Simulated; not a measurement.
# GaMn3P, PBE: a self-consistent calculation at fixed positions

Program: an electronic-structure code (development build), plane waves with its own PAW datasets. The cell is a known structure type with other elements put in, at an estimated volume. It was generated, and needn't be a real material.

## Input

Lengths are in Å, energies in eV and positions fractional. Keys for the starting density, mixing and convergence are left out.

```yaml
crystal:
  lattice:
    - [4.077286, 0.0, 0.0]
    - [0.0, 4.077286, 0.0]
    - [0.0, 0.0, 4.077286]
  atoms:
    - { symbol: Ga, position: [0.0, 0.0, 0.0] }
    - { symbol: Mn, position: [0.0, 0.5, 0.5], spin: 4.5, spin_axis: [0.47574, -0.45594, 0.75219] }
    - { symbol: Mn, position: [0.5, 0.0, 0.5], spin: 4.5, spin_axis: [-0.94221, 0.2773, 0.18801] }
    - { symbol: Mn, position: [0.5, 0.5, 0.0], spin: 4.5, spin_axis: [-0.24887, 0.66117, -0.70775] }
    - { symbol: P, position: [0.5, 0.5, 0.5] }
kpoints:
  mp_grid: { grid: [5, 5, 5], shift: [0.5, 0.5, 0.5] }
magnetization:
  noncollinear: true
  spin_orbit: false
scf:
  occupations: { method: gaussian, width: 0.0703 }
hamiltonian:
  pseudopotentials: { kind: paw }
  xc: pbe
basis:
  ecutwfc: 420
```

## Result

- Free energy: -16234.0011 eV per cell, -3246.8002 eV per atom (its zero depends on the PAW datasets)
- Energy extrapolated to zero smearing: -16233.9964 eV per cell
- Valence electrons: 63
- k-points at the start of the run: 27
- Spin: spinor wavefunctions
- Total spin moment of the cell: about (-0.7, 1.7, 1.4) μB

Electrons near each atom are the smooth valence density's integral over a sphere (radii in Å: Ga 1.40, Mn 1.40, P 1.39). The spheres may overlap, only waves up to 11 Å⁻¹ are summed, and the values aren't ionic charges. The spin moments are the program's own, under a smooth weight round each atom that overlaps its neighbours', so an atom can show some of a neighbour's spin and they needn't add up to the total.

| Atom | Electrons | Spin moment (x, y, z), μB |
|---|---|---|
| Ga 1 | 11.83 | 0.01, -0.03, -0.03 |
| Mn 2 | 15.01 | 0.78, 0.12, 1.44 |
| Mn 3 | 15.01 | -1.57, -0.02, 0.48 |
| Mn 4 | 15.01 | 0.13, 1.53, -0.59 |
| P 5 | 6.99 | -0.01, 0.04, 0.03 |

Long-wave Fourier components of the smooth valence density, as its integral over the cell times exp(-iG·r), in electrons:

| h k l | d, Å | Re | Im |
|---|---|---|---|
| 0 0 1 | 4.077 | -4.66 | 0.00 |
| 0 1 0 | 4.077 | -4.66 | 0.00 |
| 1 0 0 | 4.077 | -4.66 | 0.00 |
| 0 1 1 | 2.883 | 0.40 | 0.00 |
| 0 1 -1 | 2.883 | 0.40 | 0.00 |
| 1 0 1 | 2.883 | 0.40 | 0.00 |
| 1 0 -1 | 2.883 | 0.40 | 0.00 |
| 1 1 0 | 2.883 | 0.40 | 0.00 |
| 1 -1 0 | 2.883 | 0.40 | 0.00 |
| 1 1 1 | 2.354 | 33.0 | 0.00 |
| 1 1 -1 | 2.354 | 33.0 | 0.00 |
| 1 -1 1 | 2.354 | 33.0 | 0.00 |
| 1 -1 -1 | 2.354 | 33.0 | 0.00 |
| 0 0 2 | 2.039 | 30.3 | 0.00 |

This state isn't known to be the ground state.
